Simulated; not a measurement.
# Mn2O6Ba2, PBE: a self-consistent calculation at fixed positions

Program: an electronic-structure code (development build), plane waves with its own PAW datasets. The cell is a known structure type with other elements put in, at an estimated volume. It was generated, and needn't be a real material.

## Input

Lengths are in Å, energies in eV and positions fractional. Keys for the starting density, mixing and convergence are left out.

```yaml
crystal:
  lattice:
    - [0.0, 3.85784812, 3.85784812]
    - [3.85784812, 0.0, 3.85784812]
    - [3.85784812, 3.85784812, 0.0]
  atoms:
    - { symbol: Mn, position: [0.0, 0.0, 0.0], spin: 3.0 }
    - { symbol: Mn, position: [0.5, 0.5, 0.5], spin: 3.0 }
    - { symbol: O, position: [0.75, 0.25, 0.25] }
    - { symbol: O, position: [0.25, 0.75, 0.75] }
    - { symbol: O, position: [0.25, 0.75, 0.25] }
    - { symbol: O, position: [0.75, 0.25, 0.75] }
    - { symbol: O, position: [0.25, 0.25, 0.75] }
    - { symbol: O, position: [0.75, 0.75, 0.25] }
    - { symbol: Ba, position: [0.25, 0.25, 0.25] }
    - { symbol: Ba, position: [0.75, 0.75, 0.75] }
kpoints:
  mp_grid: { grid: [4, 4, 4], shift: [0.0, 0.0, 0.0] }
magnetization:
  spin_polarized: true
scf:
  occupations: { method: fermi_dirac, width: 0.0189 }
hamiltonian:
  pseudopotentials: { kind: paw }
  xc: pbe
basis:
  ecutwfc: 420
```

## Result

- Free energy: -23107.9881 eV per cell, -2310.7988 eV per atom (its zero depends on the PAW datasets)
- Energy extrapolated to zero smearing: -23107.9881 eV per cell
- Valence electrons: 86
- k-points at the start of the run: 36 (the crystal's symmetry wasn't imposed)
- Spin: collinear
- Total spin moment of the cell: about 0.0 μB

Electrons near each atom are the smooth valence density's integral over a sphere (radii in Å: Mn 1.40, O 0.95, Ba 1.40). The spheres may overlap, only waves up to 11 Å⁻¹ are summed, and the values aren't ionic charges. The spin moments are the program's own, from other spheres that don't overlap.

| Atom | Electrons | Spin moment, μB |
|---|---|---|
| Mn 1 | 15.55 | -2.21 |
| Mn 2 | 15.55 | 2.21 |
| O 3 | 5.70 | 0.00 |
| O 4 | 5.70 | 0.00 |
| O 5 | 5.70 | 0.00 |
| O 6 | 5.70 | 0.00 |
| O 7 | 5.70 | 0.00 |
| O 8 | 5.70 | 0.00 |
| Ba 9 | 7.51 | 0.00 |
| Ba 10 | 7.51 | 0.00 |

Long-wave Fourier components of the smooth valence density, as the integral over the cell of the density times exp(-iG·r), in electrons:

| h k l | d, Å | Re | Im |
|---|---|---|---|
| 0 1 1 | 3.858 | 23.1 | 0.00 |
| 1 0 1 | 3.858 | 23.1 | 0.00 |
| 1 1 0 | 3.858 | 23.1 | 0.00 |
| 0 1 -1 | 2.728 | 16.4 | 0.00 |
| 1 0 -1 | 2.728 | 16.4 | 0.00 |
| 1 1 2 | 2.728 | 16.4 | 0.00 |
| 1 2 1 | 2.728 | 16.4 | 0.00 |
| 1 -1 0 | 2.728 | 16.4 | 0.00 |
| 2 1 1 | 2.728 | 16.4 | 0.00 |
| 0 0 2 | 2.227 | -7.49 | 0.00 |
| 0 2 0 | 2.227 | -7.49 | 0.00 |
| 2 0 0 | 2.227 | -7.49 | 0.00 |
| 2 2 2 | 2.227 | -7.49 | 0.00 |
| 0 2 2 | 1.929 | 32.9 | 0.00 |

This state isn't known to be the ground state.
